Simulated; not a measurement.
# Te3NbS4, a composed functional: a self-consistent calculation at fixed positions

Program: an electronic-structure code (development build), plane waves with its own PAW datasets. The cell is a known structure type with other elements put in, at an estimated volume. It was generated, and needn't be a real material.

## Input

Lengths are in Å, energies in eV and positions fractional. Keys for the starting density, mixing and convergence are left out.

```yaml
crystal:
  lattice:
    - [6.291589, 0.0, 0.0]
    - [0.0, 6.291589, 0.0]
    - [0.0, 0.0, 6.291589]
  atoms:
    - { symbol: Te, position: [0.5, 0.0, 0.0] }
    - { symbol: Te, position: [0.0, 0.5, 0.0] }
    - { symbol: Te, position: [0.0, 0.0, 0.5] }
    - { symbol: Nb, position: [0.0, 0.0, 0.0] }
    - { symbol: S, position: [0.2426, 0.2426, 0.2426] }
    - { symbol: S, position: [0.2426, 0.7574, 0.7574] }
    - { symbol: S, position: [0.7574, 0.7574, 0.2426] }
    - { symbol: S, position: [0.7574, 0.2426, 0.7574] }
kpoints:
  mp_grid: { grid: [3, 3, 3], shift: [0.5, 0.5, 0.5] }
magnetization:
  spin_polarized: false
scf:
  occupations: { method: fermi_dirac }
  lower_state_search: "off"
hamiltonian:
  pseudopotentials: { kind: paw }
  xc: { exchange: r2scan, correlation: pbe }
basis:
  ecutwfc: 500
```

## Result

- Free energy: -29165.2005 eV per cell, -3645.6501 eV per atom (its zero depends on the PAW datasets)
- Energy extrapolated to zero smearing: -29165.1095 eV per cell
- Valence electrons: 85
- k-points at the start of the run: 4
- Spin: not polarised

Electrons near each atom are the smooth valence density's integral over a sphere (radii in Å: Te 1.40, Nb 1.40, S 1.32). The spheres may overlap, only waves up to 11 Å⁻¹ are summed, and the values aren't ionic charges.

| Atom | Electrons |
|---|---|
| Te 1 | 13.95 |
| Te 2 | 13.95 |
| Te 3 | 13.95 |
| Nb 4 | 11.16 |
| S 5 | 5.25 |
| S 6 | 5.25 |
| S 7 | 5.25 |
| S 8 | 5.25 |

Long-wave Fourier components of the smooth valence density, as its integral over the cell times exp(-iG·r), in electrons:

| h k l | d, Å | Re | Im |
|---|---|---|---|
| 0 0 1 | 6.292 | 25.5 | 0.00 |
| 0 1 0 | 6.292 | 25.5 | 0.00 |
| 1 0 0 | 6.292 | 25.5 | 0.00 |
| 0 1 1 | 4.449 | -2.71 | 0.00 |
| 0 1 -1 | 4.449 | -2.71 | 0.00 |
| 1 0 1 | 4.449 | -2.71 | 0.00 |
| 1 0 -1 | 4.449 | -2.71 | 0.00 |
| 1 1 0 | 4.449 | -2.71 | 0.00 |
| 1 -1 0 | 4.449 | -2.71 | 0.00 |
| 1 1 1 | 3.632 | -24.1 | 13.6 |
| 1 1 -1 | 3.632 | -24.1 | -13.6 |
| 1 -1 1 | 3.632 | -24.1 | -13.6 |
| 1 -1 -1 | 3.632 | -24.1 | 13.6 |
| 0 0 2 | 3.146 | 25.1 | 0.00 |

This state isn't known to be the ground state.
